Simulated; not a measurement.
# CrKF3, a composed functional: a self-consistent calculation at fixed positions

Program: an electronic-structure code (development build), plane waves with its own PAW datasets. The cell is a known structure type with other elements put in, at an estimated volume. It was generated, and needn't be a real material.

## Input

Lengths are in Å, energies in eV and positions fractional. Keys for the starting density, mixing and convergence are left out.

```yaml
crystal:
  lattice:
    - [4.096184, 0.0, 0.0]
    - [0.0, 4.096184, 0.0]
    - [0.0, 0.0, 4.096184]
  atoms:
    - { symbol: Cr, position: [0.0, 0.0, 0.0], spin: 3.0 }
    - { symbol: K, position: [0.5, 0.5, 0.5] }
    - { symbol: F, position: [0.5, 0.0, 0.0] }
    - { symbol: F, position: [0.0, 0.5, 0.0] }
    - { symbol: F, position: [0.0, 0.0, 0.5] }
kpoints:
  mp_grid: { grid: [5, 5, 5], shift: [0, 0, 0] }
magnetization:
  spin_polarized: true
scf:
  occupations: { method: fermi_dirac, width: 0.0264 }
hamiltonian:
  pseudopotentials: { kind: paw }
  xc: { exchange: pbe, correlation: pbe, exx: { coeff: 0.32 } }
basis:
  ecutwfc: 420
```

## Result

- Free energy: -7346.3097 eV per cell, -1469.2619 eV per atom (its zero depends on the PAW datasets)
- Energy extrapolated to zero smearing: -7346.3097 eV per cell
- Valence electrons: 44
- k-points at the start of the run: 10
- Spin: collinear
- Total spin moment of the cell: about 4.0 μB

Electrons near each atom are the smooth valence density's integral over a sphere (radii in Å: Cr 1.40, K 1.40, F 0.96). The spheres may overlap, only waves up to 11 Å⁻¹ are summed, and the values aren't ionic charges. The spin moments are the program's own, from other spheres that don't overlap.

| Atom | Electrons | Spin moment, μB |
|---|---|---|
| Cr 1 | 13.44 | 3.23 |
| K 2 | 7.82 | 0.00 |
| F 3 | 6.80 | 0.06 |
| F 4 | 6.80 | 0.06 |
| F 5 | 6.79 | 0.01 |

Long-wave Fourier components of the smooth valence density, as its integral over the cell times exp(-iG·r), in electrons:

| h k l | d, Å | Re | Im |
|---|---|---|---|
| 0 0 1 | 4.096 | 10.9 | 0.00 |
| 0 1 0 | 4.096 | 10.8 | 0.00 |
| 1 0 0 | 4.096 | 10.8 | 0.00 |
| 0 1 1 | 2.896 | 8.65 | 0.00 |
| 0 1 -1 | 2.896 | 8.65 | 0.00 |
| 1 0 1 | 2.896 | 8.65 | 0.00 |
| 1 0 -1 | 2.896 | 8.65 | 0.00 |
| 1 1 0 | 2.896 | 8.54 | 0.00 |
| 1 -1 0 | 2.896 | 8.54 | 0.00 |
| 1 1 1 | 2.365 | -10.1 | 0.00 |
| 1 1 -1 | 2.365 | -10.1 | 0.00 |
| 1 -1 1 | 2.365 | -10.1 | 0.00 |
| 1 -1 -1 | 2.365 | -10.1 | 0.00 |
| 0 0 2 | 2.048 | 22.6 | 0.00 |

This state isn't known to be the ground state.
